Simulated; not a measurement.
# Na2Cr2F8, a composed functional: a self-consistent calculation at fixed positions

Program: an electronic-structure code (development build), plane waves with its own PAW datasets. The cell is a known structure type with other elements put in, then strained and with its atoms displaced. It was generated, and needn't be a real material.

## Input

Lengths are in Å, energies in eV and positions fractional. Keys for the starting density, mixing and convergence are left out.

```yaml
crystal:
  lattice:
    - [5.656432, 0.002903, -0.071983]
    - [0.002467, 4.889687, -0.219151]
    - [-1.875885, -0.245457, 5.492924]
  atoms:
    - { symbol: Na, position: [0.504499, 0.496899, 0.014899] }
    - { symbol: Na, position: [0.504394, 0.972093, 0.506829] }
    - { symbol: Cr, position: [0.97563, 0.518568, 0.477237] }
    - { symbol: Cr, position: [0.008814, 0.997678, 0.014762] }
    - { symbol: F, position: [0.852568, 0.756462, 0.641686] }
    - { symbol: F, position: [0.130769, 0.287225, 0.844886] }
    - { symbol: F, position: [0.121964, 0.221525, 0.329274] }
    - { symbol: F, position: [0.886891, 0.759309, 0.151159] }
    - { symbol: F, position: [0.313558, 0.687981, 0.624293] }
    - { symbol: F, position: [0.691145, 0.161923, 0.893809] }
    - { symbol: F, position: [0.709634, 0.350517, 0.398305] }
    - { symbol: F, position: [0.298528, 0.853509, 0.12978] }
kpoints:
  mp_grid: { grid: [4, 4, 4], shift: [0.0, 0.5, 0.5] }
magnetization:
  spin_polarized: false
scf:
  occupations: { method: methfessel_paxton, width: 0.1918 }
  lower_state_search: "off"
hamiltonian:
  pseudopotentials: { kind: paw }
  xc: { exchange: { b88: 0.63, slater: 0.37 }, correlation: pbe }
basis:
  ecutwfc: 420
```

## Result

- Free energy: -16063.3428 eV per cell, -1338.6119 eV per atom (its zero depends on the PAW datasets)
- Energy extrapolated to zero smearing: -16063.3188 eV per cell
- Valence electrons: 102
- k-points at the start of the run: 32
- Spin: not polarised

Electrons near each atom are the smooth valence density's integral over a sphere (radii in Å: Na 1.40, Cr 1.40, F 0.96). The spheres may overlap, only waves up to 11 Å⁻¹ are summed, and the values aren't ionic charges.

| Atom | Electrons |
|---|---|
| Na 1 | 8.46 |
| Na 2 | 8.60 |
| Cr 3 | 15.08 |
| Cr 4 | 14.84 |
| F 5 | 6.77 |
| F 6 | 6.66 |
| F 7 | 6.72 |
| F 8 | 6.76 |
| F 9 | 6.70 |
| F 10 | 6.72 |
| F 11 | 6.84 |
| F 12 | 6.78 |

Long-wave Fourier components of the smooth valence density, as its integral over the cell times exp(-iG·r), in electrons:

| h k l | d, Å | Re | Im |
|---|---|---|---|
| 0 0 1 | 5.452 | 0.06 | -3.60 |
| 1 0 0 | 5.328 | 17.2 | 1.79 |
| 0 1 0 | 4.875 | 1.31 | 3.32 |
| 1 0 -1 | 4.676 | 1.46 | 0.68 |
| 0 1 -1 | 3.807 | 14.8 | -3.24 |
| 1 -1 0 | 3.649 | -1.94 | -2.78 |
| 1 1 0 | 3.547 | 1.95 | -3.66 |
| 0 1 1 | 3.483 | 13.8 | -4.90 |
| 1 1 -1 | 3.465 | 38.4 | 6.03 |
| 1 0 1 | 3.297 | 0.05 | -7.36 |
| 1 -1 -1 | 3.291 | 39.0 | 2.84 |
| 1 0 -2 | 2.845 | 4.21 | 2.76 |
| 1 -1 1 | 2.827 | 17.7 | -0.71 |
| 2 0 -1 | 2.792 | 1.17 | -1.88 |

This state isn't known to be the ground state.
